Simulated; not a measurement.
# SrF6Cr, r2SCAN +U: a self-consistent calculation at fixed positions

Program: an electronic-structure code (development build), plane waves with its own PAW datasets. The cell is strained, with displaced atoms. It was generated, and needn't be a real material.

## Input

Lengths are in Å, energies in eV and positions fractional. Keys for the starting density, mixing and convergence are left out.

```yaml
crystal:
  lattice:
    - [3.629609, 2.096203, 2.336884]
    - [-3.629485, 2.095453, 2.337363]
    - [-0.000587, -4.193187, 2.338497]
  atoms:
    - { symbol: Sr, position: [0.499318, 0.492356, 0.520462] }
    - { symbol: F, position: [0.29017, 0.879163, 0.279744] }
    - { symbol: F, position: [0.232947, 0.234981, 0.87817] }
    - { symbol: F, position: [0.874783, 0.283905, 0.267526] }
    - { symbol: F, position: [0.713244, 0.14182, 0.745983] }
    - { symbol: F, position: [0.127494, 0.722868, 0.75825] }
    - { symbol: F, position: [0.724796, 0.741434, 0.127047] }
    - { symbol: Cr, position: [0.041655, 0.969187, 0.012399], spin: 3.0 }
kpoints:
  mp_grid: { grid: [4, 4, 4], shift: [0.5, 0.5, 0.5] }
magnetization:
  spin_polarized: true
scf:
  occupations: { method: fermi_dirac }
hamiltonian:
  pseudopotentials: { kind: paw }
  xc: r2scan
  hubbard:
    projectors: all-electron-ortho-atomic
    sites: [{ species: Cr, l: d, u_eff: 6.24 }]
total_charge: 1
basis:
  ecutwfc: 500
```

## Result

- Free energy: -11802.0800 eV per cell, -1475.2600 eV per atom (its zero depends on the PAW datasets)
- Energy extrapolated to zero smearing: -11802.0440 eV per cell
- Valence electrons: 65
- k-points at the start of the run: 32
- Spin: collinear
- Total spin moment of the cell: about 1.0 μB

Electrons near each atom are the smooth valence density's integral over a sphere (radii in Å: Sr 1.40, F 0.96, Cr 1.40). The spheres may overlap, only waves up to 11 Å⁻¹ are summed, and the values aren't ionic charges. The spin moments are the program's own, from other spheres that don't overlap.

| Atom | Electrons | Spin moment, μB |
|---|---|---|
| Sr 1 | 7.89 | 0.00 |
| F 2 | 6.73 | -0.07 |
| F 3 | 6.74 | -0.09 |
| F 4 | 6.54 | -0.41 |
| F 5 | 6.54 | -0.42 |
| F 6 | 6.77 | -0.02 |
| F 7 | 6.64 | -0.20 |
| Cr 8 | 14.82 | 1.70 |

Eigenvalues of the Hubbard occupation matrices (spin up; spin down):

- Cr 8 3d: 0.30 0.34 0.36 0.96 0.97; 0.10 0.11 0.14 0.23 0.26

Long-wave Fourier components of the smooth valence density, as its integral over the cell times exp(-iG·r), in electrons:

| h k l | d, Å | Re | Im |
|---|---|---|---|
| 0 0 1 | 4.683 | 11.7 | 0.00 |
| 0 1 0 | 4.681 | 10.6 | 1.40 |
| 1 0 0 | 4.681 | 9.52 | -3.02 |
| 1 0 -1 | 3.631 | 9.87 | -2.23 |
| 0 1 -1 | 3.630 | 9.06 | 3.53 |
| 1 -1 0 | 3.630 | 6.09 | -4.75 |
| 0 1 1 | 3.063 | 18.2 | 1.13 |
| 1 0 1 | 3.062 | 18.1 | -2.44 |
| 1 1 0 | 3.062 | 15.3 | -3.30 |
| 1 -1 -1 | 2.869 | 11.4 | -2.71 |
| 1 1 -1 | 2.869 | 13.8 | -1.93 |
| 1 -1 1 | 2.869 | 13.1 | -3.66 |
| 0 0 2 | 2.341 | -7.35 | 0.98 |
| 0 2 0 | 2.340 | -8.15 | 2.31 |

This state isn't known to be the ground state.
